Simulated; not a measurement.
# F12K2VCs4, revPBE: a self-consistent calculation at fixed positions

Program: an electronic-structure code (development build), plane waves with its own PAW datasets. The cell is a crystal's, with a point defect. It was generated, and needn't be a real material.

## Input

Lengths are in Å, energies in eV and positions fractional. Keys for the starting density, mixing and convergence are left out.

```yaml
crystal:
  lattice:
    - [-4.478319, 8.947654, 4.55156]
    - [4.420204, 0.020136, 4.453173]
    - [4.412309, 4.426806, 0.028031]
  atoms:
    - { symbol: F, position: [0.378466, 0.584468, 0.241437] }
    - { symbol: F, position: [0.882554, 0.106424, 0.231814] }
    - { symbol: F, position: [0.107513, 0.887796, 0.24843] }
    - { symbol: F, position: [0.602953, 0.382487, 0.228939] }
    - { symbol: F, position: [0.116193, 0.885642, 0.787934] }
    - { symbol: F, position: [0.602957, 0.409485, 0.78067] }
    - { symbol: F, position: [0.384075, 0.597544, 0.77898] }
    - { symbol: F, position: [0.893725, 0.065632, 0.803914] }
    - { symbol: F, position: [0.098919, 0.327889, 0.767638] }
    - { symbol: F, position: [0.59753, 0.815286, 0.779806] }
    - { symbol: F, position: [0.398302, 0.174121, 0.210724] }
    - { symbol: F, position: [0.884574, 0.657648, 0.216716] }
    - { symbol: K, position: [0.24171, 0.767062, 0.476456] }
    - { symbol: K, position: [0.745881, 0.270595, 0.483898] }
    - { symbol: V, position: [0.502097, 0.478194, 0.015866] }
    - { symbol: Cs, position: [0.130026, 0.351691, 0.237857] }
    - { symbol: Cs, position: [0.62353, 0.87967, 0.248816] }
    - { symbol: Cs, position: [0.375301, 0.131886, 0.741829] }
    - { symbol: Cs, position: [0.876125, 0.634359, 0.746672] }
kpoints:
  mp_grid: { grid: [2, 4, 4], shift: [0.0, 0.0, 0.5] }
magnetization:
  spin_polarized: false
scf:
  occupations: { method: fermi_dirac }
  lower_state_search: "off"
hamiltonian:
  pseudopotentials: { kind: paw }
  xc: revpbe
basis:
  ecutwfc: 420
```

## Result

- Free energy: -38436.0467 eV per cell, -2022.9498 eV per atom (its zero depends on the PAW datasets)
- Energy extrapolated to zero smearing: -38435.6203 eV per cell
- Valence electrons: 151
- k-points at the start of the run: 16
- Spin: not polarised

Electrons near each atom are the smooth valence density's integral over a sphere (radii in Å: F 0.96, K 1.40, V 1.40, Cs 1.40). The spheres may overlap, only waves up to 11 Å⁻¹ are summed, and the values aren't ionic charges.

| Atom | Electrons |
|---|---|
| F 1 | 6.69 |
| F 2 | 6.57 |
| F 3 | 6.60 |
| F 4 | 6.73 |
| F 5 | 6.55 |
| F 6 | 6.74 |
| F 7 | 6.67 |
| F 8 | 6.52 |
| F 9 | 6.54 |
| F 10 | 6.70 |
| F 11 | 6.73 |
| F 12 | 6.57 |
| K 13 | 8.01 |
| K 14 | 7.96 |
| V 15 | 13.29 |
| Cs 16 | 6.72 |
| Cs 17 | 6.72 |
| Cs 18 | 6.72 |
| Cs 19 | 6.71 |

Long-wave Fourier components of the smooth valence density, as its integral over the cell times exp(-iG·r), in electrons:

| h k l | d, Å | Re | Im |
|---|---|---|---|
| 1 0 0 | 10.373 | -12.2 | -0.79 |
| 0 1 0 | 5.349 | -11.1 | -1.01 |
| 0 1 1 | 5.338 | -13.5 | -1.62 |
| 1 0 1 | 5.326 | -9.62 | 2.28 |
| 2 0 0 | 5.186 | 12.2 | -0.41 |
| 1 1 1 | 5.141 | 10.6 | 0.18 |
| 1 -1 0 | 5.111 | 15.0 | -4.36 |
| 0 0 1 | 5.098 | 9.66 | -3.29 |
| 1 1 0 | 4.463 | 29.6 | 3.04 |
| 2 0 1 | 4.445 | 29.0 | 4.81 |
| 1 -1 -1 | 4.431 | 29.5 | -1.71 |
| 2 1 1 | 4.111 | -13.4 | -0.65 |
| 2 -1 0 | 4.075 | -9.21 | 2.36 |
| 1 0 -1 | 4.073 | -9.99 | 0.21 |

This state isn't known to be the ground state.
